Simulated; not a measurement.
# Ni6P3, a composed functional: a self-consistent calculation at fixed positions

Program: an electronic-structure code (development build), plane waves with its own PAW datasets. The cell is a known structure type with other elements put in, at an estimated volume. It was generated, and needn't be a real material.

## Input

Lengths are in Å, energies in eV and positions fractional. Keys for the starting density, mixing and convergence are left out.

```yaml
crystal:
  lattice:
    - [2.825858, 4.894526, 0.0]
    - [-2.825858, 4.894526, 0.0]
    - [0.0, 0.0, 3.434734]
  atoms:
    - { symbol: Ni, position: [0.256, 0.744, 0.0] }
    - { symbol: Ni, position: [0.744, 0.0, 0.0] }
    - { symbol: Ni, position: [0.0, 0.256, 0.0] }
    - { symbol: Ni, position: [0.596, 0.404, 0.5] }
    - { symbol: Ni, position: [0.404, 0.0, 0.5] }
    - { symbol: Ni, position: [0.0, 0.596, 0.5] }
    - { symbol: P, position: [0.0, 0.0, 0.5] }
    - { symbol: P, position: [0.3333, 0.3334, 0.0] }
    - { symbol: P, position: [0.6667, 0.6666, 0.0] }
kpoints:
  mp_grid: { grid: [4, 4, 5], shift: [0.0, 0.0, 0.0] }
magnetization:
  spin_polarized: false
scf:
  occupations: { method: fermi_dirac }
  lower_state_search: "off"
hamiltonian:
  pseudopotentials: { kind: paw }
  xc: { exchange: r2scan, correlation: pbesol }
basis:
  ecutwfc: 500
```

## Result

- Free energy: -37387.4555 eV per cell, -4154.1617 eV per atom (its zero depends on the PAW datasets)
- Energy extrapolated to zero smearing: -37387.3897 eV per cell
- Valence electrons: 123
- k-points at the start of the run: 21
- Spin: not polarised

Electrons near each atom are the smooth valence density's integral over a sphere (radii in Å: Ni 1.38, P 1.39). The spheres may overlap, only waves up to 11 Å⁻¹ are summed, and the values aren't ionic charges.

| Atom | Electrons |
|---|---|
| Ni 1 | 18.70 |
| Ni 2 | 18.70 |
| Ni 3 | 18.70 |
| Ni 4 | 18.05 |
| Ni 5 | 18.04 |
| Ni 6 | 18.05 |
| P 7 | 5.64 |
| P 8 | 5.48 |
| P 9 | 5.48 |

Long-wave Fourier components of the smooth valence density, as its integral over the cell times exp(-iG·r), in electrons:

| h k l | d, Å | Re | Im |
|---|---|---|---|
| 0 1 0 | 4.894 | 4.45 | 0.00 |
| 1 0 0 | 4.894 | 4.45 | 0.00 |
| 1 1 0 | 4.894 | 4.45 | 0.00 |
| 0 0 1 | 3.435 | 2.31 | 0.00 |
| 1 2 0 | 2.826 | -26.7 | 0.07 |
| 1 -1 0 | 2.826 | -26.7 | 0.07 |
| 2 1 0 | 2.826 | -26.7 | -0.07 |
| 0 1 1 | 2.812 | 17.7 | 0.00 |
| 0 1 -1 | 2.812 | 17.7 | 0.00 |
| 1 0 1 | 2.812 | 17.7 | 0.00 |
| 1 0 -1 | 2.812 | 17.7 | 0.00 |
| 1 1 1 | 2.812 | 17.7 | 0.00 |
| 1 1 -1 | 2.812 | 17.7 | 0.00 |
| 0 2 0 | 2.447 | 8.71 | 0.00 |

This state isn't known to be the ground state.
